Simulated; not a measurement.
# TmPd3, PBE +U: a self-consistent calculation at fixed positions

Program: an electronic-structure code (development build), plane waves with its own PAW datasets. The cell is a known structure type with other elements put in, then strained and with its atoms displaced. It was generated, and needn't be a real material.

## Input

Lengths are in Å, energies in eV and positions fractional. Keys for the starting density, mixing and convergence are left out.

```yaml
crystal:
  lattice:
    - [4.056075, 0.004509, -0.009613]
    - [0.004509, 4.038704, 0.038068]
    - [-0.009613, 0.038068, 4.04576]
  atoms:
    - { symbol: Tm, position: [0.02714, 0.993629, 0.982217], spin: 2.0 }
    - { symbol: Pd, position: [0.025352, 0.510721, 0.480027], spin: 1.0 }
    - { symbol: Pd, position: [0.505293, 0.01356, 0.499126], spin: 1.0 }
    - { symbol: Pd, position: [0.539876, 0.487348, 0.973174], spin: 1.0 }
kpoints:
  mp_grid: { grid: [5, 5, 5], shift: [0.0, 0.5, 0.0] }
magnetization:
  spin_polarized: true
scf:
  occupations: { method: methfessel_paxton, width: 0.1073 }
hamiltonian:
  pseudopotentials: { kind: paw }
  xc: pbe
  hubbard:
    projectors: all-electron-ortho-atomic
    sites: [{ species: Pd, l: d, u_eff: 2.3 }]
basis:
  ecutwfc: 420
```

## Result

- Free energy: -33830.9237 eV per cell, -8457.7309 eV per atom (its zero depends on the PAW datasets)
- Energy extrapolated to zero smearing: -33830.9229 eV per cell
- Valence electrons: 77
- k-points at the start of the run: 63
- Spin: collinear
- Total spin moment of the cell: about 1.8 μB

Electrons near each atom are the smooth valence density's integral over a sphere (radii in Å: Tm 1.40, Pd 1.40). The spheres may overlap, only waves up to 11 Å⁻¹ are summed, and the values aren't ionic charges. The spin moments are the program's own, from other spheres that don't overlap.

| Atom | Electrons | Spin moment, μB |
|---|---|---|
| Tm 1 | 20.99 | 1.65 |
| Pd 2 | 17.39 | 0.04 |
| Pd 3 | 17.42 | 0.04 |
| Pd 4 | 17.40 | 0.04 |

Long-wave Fourier components of the smooth valence density, as its integral over the cell times exp(-iG·r), in electrons:

| h k l | d, Å | Re | Im |
|---|---|---|---|
| 1 0 0 | 4.056 | 4.04 | -1.35 |
| 0 0 1 | 4.045 | 3.83 | 2.55 |
| 0 1 0 | 4.038 | 4.02 | -0.64 |
| 0 1 1 | 2.885 | 4.19 | 1.10 |
| 1 0 -1 | 2.871 | 4.82 | 3.07 |
| 1 1 0 | 2.865 | 4.07 | -0.05 |
| 1 -1 0 | 2.858 | 3.12 | -6.39 |
| 1 0 1 | 2.857 | 4.03 | 0.10 |
| 0 1 -1 | 2.831 | 3.84 | -1.24 |
| 1 -1 -1 | 2.353 | 38.9 | -10.2 |
| 1 1 1 | 2.349 | 40.8 | -2.24 |
| 1 1 -1 | 2.327 | 38.9 | -10.4 |
| 1 -1 1 | 2.316 | 40.1 | -1.93 |
| 2 0 0 | 2.028 | 32.4 | -10.4 |

This state isn't known to be the ground state. An open f shell has many self-consistent states, and a run often ends in a higher one.
